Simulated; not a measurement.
# Cl8Dy4, r2SCAN: a self-consistent calculation at fixed positions

Program: an electronic-structure code (development build), plane waves with its own PAW datasets. The cell is a known structure type with other elements put in, at an estimated volume. It was generated, and needn't be a real material.

## Input

Lengths are in Å, energies in eV and positions fractional. Keys for the starting density, mixing and convergence are left out.

```yaml
crystal:
  lattice:
    - [8.973281, 0.0, 0.0]
    - [0.0, 7.532018, 0.0]
    - [0.0, 0.0, 4.489131]
  atoms:
    - { symbol: Cl, position: [0.832, 0.0245, 0.25] }
    - { symbol: Cl, position: [0.168, 0.9755, 0.75] }
    - { symbol: Cl, position: [0.332, 0.4755, 0.75] }
    - { symbol: Cl, position: [0.668, 0.5245, 0.25] }
    - { symbol: Cl, position: [0.4288, 0.1439, 0.25] }
    - { symbol: Cl, position: [0.5712, 0.8561, 0.75] }
    - { symbol: Cl, position: [0.9288, 0.3561, 0.75] }
    - { symbol: Cl, position: [0.0712, 0.6439, 0.25] }
    - { symbol: Dy, position: [0.11607, 0.24978, 0.25] }
    - { symbol: Dy, position: [0.88393, 0.75022, 0.75] }
    - { symbol: Dy, position: [0.61607, 0.25022, 0.75] }
    - { symbol: Dy, position: [0.38393, 0.74978, 0.25] }
kpoints:
  mp_grid: { grid: [2, 3, 4], shift: [0.0, 0.5, 0.5] }
magnetization:
  spin_polarized: false
scf:
  occupations: { method: fermi_dirac }
  lower_state_search: standard
hamiltonian:
  pseudopotentials: { kind: paw }
  xc: r2scan
basis:
  ecutwfc: 500
```

## Result

- Free energy: -51152.3514 eV per cell, -4262.6960 eV per atom (its zero depends on the PAW datasets)
- Energy extrapolated to zero smearing: -51151.5984 eV per cell
- Valence electrons: 136
- k-points at the start of the run: 8
- Spin: not polarised

Electrons near each atom are the smooth valence density's integral over a sphere (radii in Å: Cl 1.28, Dy 1.40). The spheres may overlap, only waves up to 11 Å⁻¹ are summed, and the values aren't ionic charges.

| Atom | Electrons |
|---|---|
| Cl 1 | 6.23 |
| Cl 2 | 6.23 |
| Cl 3 | 6.23 |
| Cl 4 | 6.23 |
| Cl 5 | 6.29 |
| Cl 6 | 6.29 |
| Cl 7 | 6.29 |
| Cl 8 | 6.29 |
| Dy 9 | 17.80 |
| Dy 10 | 17.80 |
| Dy 11 | 17.80 |
| Dy 12 | 17.80 |

Long-wave Fourier components of the smooth valence density, as the integral over the cell of the density times exp(-iG·r), in electrons:

| h k l | d, Å | Re | Im |
|---|---|---|---|
| 1 1 0 | 5.769 | -1.58 | 0.00 |
| 1 -1 0 | 5.769 | -1.58 | 0.00 |
| 2 0 0 | 4.487 | 9.46 | 0.00 |
| 1 0 1 | 4.015 | -31.5 | 0.00 |
| 1 0 -1 | 4.015 | 31.5 | 0.00 |
| 2 1 0 | 3.855 | -44.5 | 0.00 |
| 2 -1 0 | 3.855 | 44.5 | 0.00 |
| 0 2 0 | 3.766 | -45.1 | 0.00 |
| 1 1 1 | 3.543 | -31.1 | 0.00 |
| 1 1 -1 | 3.543 | 31.1 | 0.00 |
| 1 -1 1 | 3.543 | 31.1 | 0.00 |
| 1 -1 -1 | 3.543 | -31.1 | 0.00 |
| 1 2 0 | 3.473 | -2.87 | 0.00 |
| 1 -2 0 | 3.473 | 2.87 | 0.00 |

This state isn't known to be the ground state. Spin polarisation was switched off, and a magnetic state may lie much lower.
